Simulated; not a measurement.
# In2, ωPBEh: a self-consistent calculation at fixed positions

Program: an electronic-structure code (development build), plane waves with its own PAW datasets. The cell is a known structure type with other elements put in, then strained and with its atoms displaced. It was generated, and needn't be a real material.

## Input

Lengths are in Å, energies in eV and positions fractional. Keys for the starting density, mixing and convergence are left out.

```yaml
crystal:
  lattice:
    - [2.083856, -3.672109, 0.084498]
    - [-0.113203, 2.400029, -3.543041]
    - [2.371221, 3.62488, 0.026548]
  atoms:
    - { symbol: In, position: [0.243109, 0.763628, 0.708051] }
    - { symbol: In, position: [0.764883, 0.235633, 0.291201] }
kpoints:
  mp_grid: { grid: [3, 3, 3], shift: [0, 0, 0] }
magnetization:
  spin_polarized: false
scf:
  occupations: { method: fermi_dirac }
hamiltonian:
  pseudopotentials: { kind: paw }
  xc: wpbeh
basis:
  ecutwfc: 420
```

## Result

The hybrid ran on the mesh above. Its free energy and density were then corrected to a 5×5×5 mesh, by adding the change that a PBE run showed between the two meshes.

- Free energy: -11197.2403 eV per cell, -5598.6201 eV per atom (its zero depends on the PAW datasets)
- Valence electrons: 26
- k-points at the start of the run: 14
- Spin: not polarised

Electrons near each atom are the smooth valence density's integral over a sphere (radii in Å: In 1.40). The spheres may overlap, only waves up to 11 Å⁻¹ are summed, and the values aren't ionic charges.

| Atom | Electrons |
|---|---|
| In 1 | 11.43 |
| In 2 | 11.43 |

Long-wave Fourier components of the smooth valence density, as its integral over the cell times exp(-iG·r), in electrons:

| h k l | d, Å | Re | Im |
|---|---|---|---|
| 0 0 1 | 3.698 | -4.57 | -0.01 |
| 0 1 0 | 3.518 | 1.51 | 0.00 |
| 1 0 0 | 3.455 | 1.15 | -0.03 |
| 1 -1 -1 | 3.448 | 1.77 | -0.05 |
| 1 -1 0 | 3.161 | -15.5 | 0.43 |
| 1 0 -1 | 3.003 | -14.7 | 0.41 |
| 0 1 1 | 3.003 | -14.8 | -0.07 |
| 0 1 -1 | 2.253 | 10.4 | 0.00 |
| 1 0 1 | 2.220 | 10.3 | -0.23 |
| 1 -1 -2 | 2.160 | 9.82 | -0.32 |
| 1 -2 -1 | 2.137 | 10.4 | -0.34 |
| 2 -1 -1 | 2.109 | 10.2 | -0.56 |
| 1 1 0 | 2.089 | 10.1 | -0.23 |
| 1 -1 1 | 1.952 | 3.76 | -0.09 |

This state isn't known to be the ground state.
